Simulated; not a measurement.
# SiNH5, Hartree-Fock: a self-consistent calculation at fixed positions

Program: an electronic-structure code (development build), plane waves with its own PAW datasets. The system is an isolated atom, molecule or cluster in a periodic box.

## Input

Lengths are in Å, energies in eV and positions fractional. Keys for the starting density, mixing and convergence are left out.

```yaml
crystal:
  lattice:
    - [11.905829, 0.0, 0.0]
    - [0.0, 12.757061, 0.0]
    - [0.0, 0.0, 11.549949]
  atoms:
    - { symbol: Si, position: [0.481450383, 0.455310216, 0.52767537] }
    - { symbol: "N", position: [0.426033267, 0.587219741, 0.564951748] }
    - { symbol: H, position: [0.40841605, 0.372372762, 0.577030222] }
    - { symbol: H, position: [0.493571119, 0.446268869, 0.411290306] }
    - { symbol: H, position: [0.601003664, 0.447202484, 0.579514959] }
    - { symbol: H, position: [0.493273243, 0.627627238, 0.588709694] }
    - { symbol: H, position: [0.398996336, 0.61456266, 0.486266754] }
kpoints:
  mp_grid: { grid: [1, 1, 1], shift: [0, 0, 0] }
magnetization:
  spin_polarized: false
scf:
  occupations: { method: fermi_dirac, width: 0.0604 }
hamiltonian:
  pseudopotentials: { kind: paw }
  xc: hf
basis:
  ecutwfc: 420
```

## Result

- Free energy: -1079.5425 eV per cell, -154.2204 eV per atom (its zero depends on the PAW datasets)
- Valence electrons: 14
- k-points at the start of the run: 1
- Spin: not polarised

Electrons near each atom are the smooth valence density's integral over a sphere (radii in Å: Si 1.40, N 1.02, H 0.66). The spheres may overlap, only waves up to 11 Å⁻¹ are summed, and the values aren't ionic charges.

| Atom | Electrons |
|---|---|
| Si 1 | 4.17 |
| N 2 | 5.38 |
| H 3 | 0.75 |
| H 4 | 0.83 |
| H 5 | 0.71 |
| H 6 | 1.02 |
| H 7 | 0.96 |

Long-wave Fourier components of the smooth valence density, as its integral over the cell times exp(-iG·r), in electrons:

| h k l | d, Å | Re | Im |
|---|---|---|---|
| 0 1 0 | 12.757 | -11.7 | 1.51 |
| 1 0 0 | 11.906 | -12.3 | -3.29 |
| 0 0 1 | 11.550 | -12.4 | 3.53 |
| 1 1 0 | 8.704 | 11.6 | 1.26 |
| 1 -1 0 | 8.704 | 9.03 | 3.85 |
| 0 1 1 | 8.562 | 9.46 | -4.21 |
| 0 1 -1 | 8.562 | 11.2 | 1.45 |
| 1 0 1 | 8.290 | 11.8 | -0.03 |
| 1 0 -1 | 8.290 | 9.88 | 5.93 |
| 1 1 1 | 6.951 | -10.2 | 1.67 |
| 1 1 -1 | 6.951 | -10.3 | -3.89 |
| 1 -1 1 | 6.951 | -9.52 | -1.51 |
| 1 -1 -1 | 6.951 | -6.39 | -5.46 |
| 0 2 0 | 6.378 | 6.16 | -2.23 |

This state isn't known to be the ground state.
